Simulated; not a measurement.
# Co2TiTlSrF6Cr, PBE: a self-consistent calculation at fixed positions

Program: an electronic-structure code (development build), plane waves with its own PAW datasets. The cell is a stack of two films. It was generated, and needn't be a real material.

## Input

Lengths are in Å, energies in eV and positions fractional. Keys for the starting density, mixing and convergence are left out.

```yaml
crystal:
  lattice:
    - [4.556297, 0.034269, 0.035094]
    - [-0.050209, -6.771511, 0.006191]
    - [0.047215, -0.005685, 6.115887]
  atoms:
    - { symbol: Co, position: [0.648932, 0.517992, 0.163504] }
    - { symbol: Co, position: [0.644856, 0.026011, 0.168775] }
    - { symbol: Ti, position: [0.147066, 0.278652, 0.164907] }
    - { symbol: Tl, position: [0.136822, 0.778285, 0.168853] }
    - { symbol: Sr, position: [0.514825, 0.825452, 0.79335] }
    - { symbol: F, position: [0.254166, 0.515036, 0.877677] }
    - { symbol: F, position: [0.256183, 0.134956, 0.880429] }
    - { symbol: F, position: [0.972356, 0.825846, 0.543389] }
    - { symbol: F, position: [0.764067, 0.124114, 0.715963] }
    - { symbol: F, position: [0.188194, 0.319206, 0.521897] }
    - { symbol: F, position: [0.759187, 0.515426, 0.707629] }
    - { symbol: Cr, position: [0.010995, 0.321276, 0.791915] }
kpoints:
  mp_grid: { grid: [4, 3, 3], shift: [0.5, 0.5, 0.0] }
magnetization:
  spin_polarized: false
scf:
  occupations: { method: fermi_dirac }
  lower_state_search: "off"
hamiltonian:
  pseudopotentials: { kind: paw }
  xc: pbe
basis:
  ecutwfc: 420
```

## Result

- Free energy: -35966.2433 eV per cell, -2997.1869 eV per atom (its zero depends on the PAW datasets)
- Energy extrapolated to zero smearing: -35965.9381 eV per cell
- Valence electrons: 125
- k-points at the start of the run: 18
- Spin: not polarised

Electrons near each atom are the smooth valence density's integral over a sphere (radii in Å: Co 1.39, Ti 1.40, Tl 1.40, Sr 1.40, F 0.96, Cr 1.40). The spheres may overlap, only waves up to 11 Å⁻¹ are summed, and the values aren't ionic charges.

| Atom | Electrons |
|---|---|
| Co 1 | 16.12 |
| Co 2 | 16.18 |
| Ti 3 | 10.82 |
| Tl 4 | 11.32 |
| Sr 5 | 8.16 |
| F 6 | 6.78 |
| F 7 | 6.80 |
| F 8 | 6.65 |
| F 9 | 6.75 |
| F 10 | 6.72 |
| F 11 | 6.72 |
| Cr 12 | 15.36 |

Long-wave Fourier components of the smooth valence density, as its integral over the cell times exp(-iG·r), in electrons:

| h k l | d, Å | Re | Im |
|---|---|---|---|
| 0 1 0 | 6.771 | -5.60 | -12.8 |
| 0 0 1 | 6.115 | 25.1 | -1.23 |
| 1 0 0 | 4.556 | 7.92 | 4.22 |
| 0 1 1 | 4.543 | 7.74 | -8.22 |
| 0 1 -1 | 4.534 | -11.5 | 1.32 |
| 1 -1 0 | 3.806 | 1.52 | 14.1 |
| 1 1 0 | 3.754 | -12.6 | -7.16 |
| 1 0 1 | 3.681 | -5.35 | 9.97 |
| 1 0 -1 | 3.627 | -15.4 | -14.6 |
| 0 2 0 | 3.385 | 5.12 | 5.87 |
| 1 -1 1 | 3.249 | -18.4 | 1.19 |
| 1 1 1 | 3.219 | 10.1 | -13.6 |
| 1 -1 -1 | 3.214 | 8.11 | 9.37 |
| 1 1 -1 | 3.180 | -13.0 | -0.68 |

This state isn't known to be the ground state.
